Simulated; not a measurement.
# Ag6O4K2, PBEsol: a self-consistent calculation at fixed positions

Program: an electronic-structure code (development build), plane waves with its own PAW datasets. The cell is a slab in vacuum. It was generated, and needn't be a real material.

## Input

Lengths are in Å, energies in eV and positions fractional. Keys for the starting density, mixing and convergence are left out.

```yaml
crystal:
  lattice:
    - [6.57433, 0.0, 0.0]
    - [0.014234, -6.239126, 0.0]
    - [0.0, 0.0, 18.270655]
  atoms:
    - { symbol: Ag, position: [0.072202, 0.416551, 0.043827] }
    - { symbol: Ag, position: [0.079634, 0.914497, 0.042525] }
    - { symbol: Ag, position: [0.587095, 0.913239, 0.052293] }
    - { symbol: Ag, position: [0.577079, 0.424847, 0.044714] }
    - { symbol: O, position: [0.656534, 0.632434, 0.251057] }
    - { symbol: O, position: [0.99273, 0.648022, 0.13489] }
    - { symbol: O, position: [0.651578, 0.151919, 0.139823] }
    - { symbol: O, position: [0.991532, 0.135074, 0.250376] }
    - { symbol: Ag, position: [0.323265, 0.645448, 0.191729] }
    - { symbol: Ag, position: [0.316907, 0.154597, 0.19907] }
    - { symbol: K, position: [0.823976, 0.900467, 0.19262] }
    - { symbol: K, position: [0.833921, 0.405996, 0.194019] }
kpoints:
  mp_grid: { grid: [3, 3, 1], shift: [0.5, 0.5, 0.0] }
magnetization:
  spin_polarized: false
scf:
  occupations: { method: fermi_dirac }
  lower_state_search: "off"
hamiltonian:
  pseudopotentials: { kind: paw }
  xc: pbesol
basis:
  ecutwfc: 420
```

## Result

- Free energy: -50390.8468 eV per cell, -4199.2372 eV per atom (its zero depends on the PAW datasets)
- Energy extrapolated to zero smearing: -50390.6582 eV per cell
- Valence electrons: 156
- k-points at the start of the run: 5
- Spin: not polarised

Electrons near each atom are the smooth valence density's integral over a sphere (radii in Å: Ag 1.40, O 0.95, K 1.40). The spheres may overlap, only waves up to 11 Å⁻¹ are summed, and the values aren't ionic charges.

| Atom | Electrons |
|---|---|
| Ag 1 | 17.83 |
| Ag 2 | 17.79 |
| Ag 3 | 17.85 |
| Ag 4 | 17.78 |
| O 5 | 5.37 |
| O 6 | 5.47 |
| O 7 | 5.46 |
| O 8 | 5.38 |
| Ag 9 | 17.77 |
| Ag 10 | 17.77 |
| K 11 | 8.37 |
| K 12 | 8.38 |

Long-wave Fourier components of the smooth valence density, as the integral over the cell of the density times exp(-iG·r), in electrons:

| h k l | d, Å | Re | Im |
|---|---|---|---|
| 0 0 1 | 18.271 | 98.2 | -94.3 |
| 0 0 2 | 9.135 | 6.40 | -84.4 |
| 1 0 0 | 6.574 | -1.69 | -6.24 |
| 0 1 0 | 6.239 | -1.85 | 0.77 |
| 1 0 1 | 6.186 | -6.48 | 1.68 |
| 1 0 -1 | 6.186 | 6.82 | -4.99 |
| 0 0 3 | 6.090 | -7.81 | -21.6 |
| 0 1 1 | 5.904 | -1.79 | 2.15 |
| 0 1 -1 | 5.904 | -1.58 | 1.17 |
| 1 0 2 | 5.336 | 0.21 | 11.1 |
| 1 0 -2 | 5.336 | 8.91 | 4.49 |
| 0 1 2 | 5.152 | 0.76 | 2.85 |
| 0 1 -2 | 5.152 | -3.03 | 1.33 |
| 0 0 4 | 4.568 | 33.8 | -10.1 |

This state isn't known to be the ground state.
